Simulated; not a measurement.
# Cu2Ag2La2, PBE: a self-consistent calculation at fixed positions

Program: an electronic-structure code (development build), plane waves with its own PAW datasets. The cell is a known structure type with other elements put in, at an estimated volume. It was generated, and needn't be a real material.

## Input

Lengths are in Å, energies in eV and positions fractional. Keys for the starting density, mixing and convergence are left out.

```yaml
crystal:
  lattice:
    - [2.246275, 3.890662, 0.0]
    - [-2.246275, 3.890662, 0.0]
    - [0.0, 0.0, 7.78231]
  atoms:
    - { symbol: Cu, position: [0.3333, 0.3334, 0.4582] }
    - { symbol: Cu, position: [0.6666, 0.6667, 0.9582] }
    - { symbol: Ag, position: [0.3333, 0.3334, 0.0014] }
    - { symbol: Ag, position: [0.6666, 0.6667, 0.5014] }
    - { symbol: La, position: [0.0, 0.0, 0.25] }
    - { symbol: La, position: [0.0, 0.0, 0.75] }
kpoints:
  mp_grid: { grid: [5, 5, 3], shift: [0.0, 0.0, 0.5] }
magnetization:
  spin_polarized: false
scf:
  occupations: { method: fermi_dirac }
  lower_state_search: "off"
hamiltonian:
  pseudopotentials: { kind: paw }
  xc: pbe
basis:
  ecutwfc: 420
```

## Result

- Free energy: -40932.9855 eV per cell, -6822.1642 eV per atom (its zero depends on the PAW datasets)
- Energy extrapolated to zero smearing: -40932.9203 eV per cell
- Valence electrons: 98
- k-points at the start of the run: 24
- Spin: not polarised

Electrons near each atom are the smooth valence density's integral over a sphere (radii in Å: Cu 1.40, Ag 1.40, La 1.40). The spheres may overlap, only waves up to 11 Å⁻¹ are summed, and the values aren't ionic charges.

| Atom | Electrons |
|---|---|
| Cu 1 | 18.53 |
| Cu 2 | 18.53 |
| Ag 3 | 18.20 |
| Ag 4 | 18.20 |
| La 5 | 8.20 |
| La 6 | 8.20 |

Long-wave Fourier components of the smooth valence density, as its integral over the cell times exp(-iG·r), in electrons:

| h k l | d, Å | Re | Im |
|---|---|---|---|
| 0 0 2 | 3.891 | 45.9 | 15.7 |
| 0 1 0 | 3.891 | -19.4 | 0.01 |
| 1 0 0 | 3.891 | -19.4 | -0.01 |
| 1 1 0 | 3.891 | -19.3 | 0.00 |
| 0 1 1 | 3.480 | -7.19 | 1.83 |
| 0 1 -1 | 3.480 | 7.19 | 1.83 |
| 1 0 1 | 3.480 | -7.19 | 1.83 |
| 1 0 -1 | 3.480 | 7.19 | 1.83 |
| 1 1 1 | 3.480 | 7.19 | -1.83 |
| 1 1 -1 | 3.480 | -7.19 | -1.83 |
| 0 1 2 | 2.751 | -30.6 | -6.79 |
| 0 1 -2 | 2.751 | -30.6 | 6.81 |
| 1 0 2 | 2.751 | -30.6 | -6.81 |
| 1 0 -2 | 2.751 | -30.6 | 6.79 |

This state isn't known to be the ground state.
